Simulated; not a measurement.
# Sb2Te2Cd2, revPBE with spin-orbit coupling: a self-consistent calculation at fixed positions

Program: an electronic-structure code (development build), plane waves with its own PAW datasets. The cell is a known structure type with other elements put in, then strained and with its atoms displaced. It was generated, and needn't be a real material.

## Input

Lengths are in Å, energies in eV and positions fractional. Keys for the starting density, mixing and convergence are left out.

```yaml
crystal:
  lattice:
    - [7.073366, 0.058459, 0.020249]
    - [0.438861, 5.518231, 3.652747]
    - [-1.098194, -0.916806, 3.600884]
  atoms:
    - { symbol: Sb, position: [0.756877, 0.531765, 0.652241] }
    - { symbol: Sb, position: [0.226617, 0.505375, 0.372648] }
    - { symbol: Te, position: [0.116103, 0.215697, 0.891126] }
    - { symbol: Te, position: [0.898045, 0.745268, 0.017318] }
    - { symbol: Cd, position: [0.633779, 0.188555, 0.22441] }
    - { symbol: Cd, position: [0.357414, 0.811977, 0.814402] }
kpoints:
  mp_grid: { grid: [3, 3, 5], shift: [0.5, 0.0, 0.5] }
magnetization:
  noncollinear: true
  spin_orbit: true
scf:
  occupations: { method: fermi_dirac }
hamiltonian:
  pseudopotentials: { kind: paw_fr }
  xc: revpbe
basis:
  ecutwfc: 420
```

## Result

- Free energy: -43486.1493 eV per cell, -7247.6916 eV per atom (its zero depends on the PAW datasets)
- Energy extrapolated to zero smearing: -43486.1055 eV per cell
- Valence electrons: 102
- k-points at the start of the run: 23
- Spin: spinor wavefunctions, with every site's spin moment under 0.01 μB

Electrons near each atom are the smooth valence density's integral over a sphere (radii in Å: Sb 1.40, Te 1.40, Cd 1.40). The spheres may overlap, only waves up to 11 Å⁻¹ are summed, and the values aren't ionic charges.

| Atom | Electrons |
|---|---|
| Sb 1 | 13.35 |
| Sb 2 | 13.31 |
| Te 3 | 14.15 |
| Te 4 | 14.50 |
| Cd 5 | 18.61 |
| Cd 6 | 18.65 |

Long-wave Fourier components of the smooth valence density, as its integral over the cell times exp(-iG·r), in electrons:

| h k l | d, Å | Re | Im |
|---|---|---|---|
| 1 0 0 | 6.683 | 0.72 | -1.51 |
| 0 1 0 | 6.239 | -9.50 | 3.26 |
| 1 1 0 | 5.013 | -2.75 | -0.49 |
| 1 -1 0 | 4.212 | -14.3 | -3.68 |
| 1 0 -1 | 3.617 | -3.24 | -5.58 |
| 0 1 1 | 3.611 | -2.59 | 4.69 |
| 1 -1 -1 | 3.534 | 3.77 | -12.2 |
| 0 0 1 | 3.506 | 14.2 | 5.52 |
| 2 0 0 | 3.341 | -19.5 | -2.55 |
| 2 1 0 | 3.183 | -28.1 | -2.31 |
| 0 2 0 | 3.120 | -20.7 | -8.78 |
| 1 2 0 | 3.035 | 15.1 | -3.50 |
| 2 0 -1 | 2.933 | 33.3 | 7.94 |
| 1 1 1 | 2.910 | 37.2 | -5.75 |

This state isn't known to be the ground state.
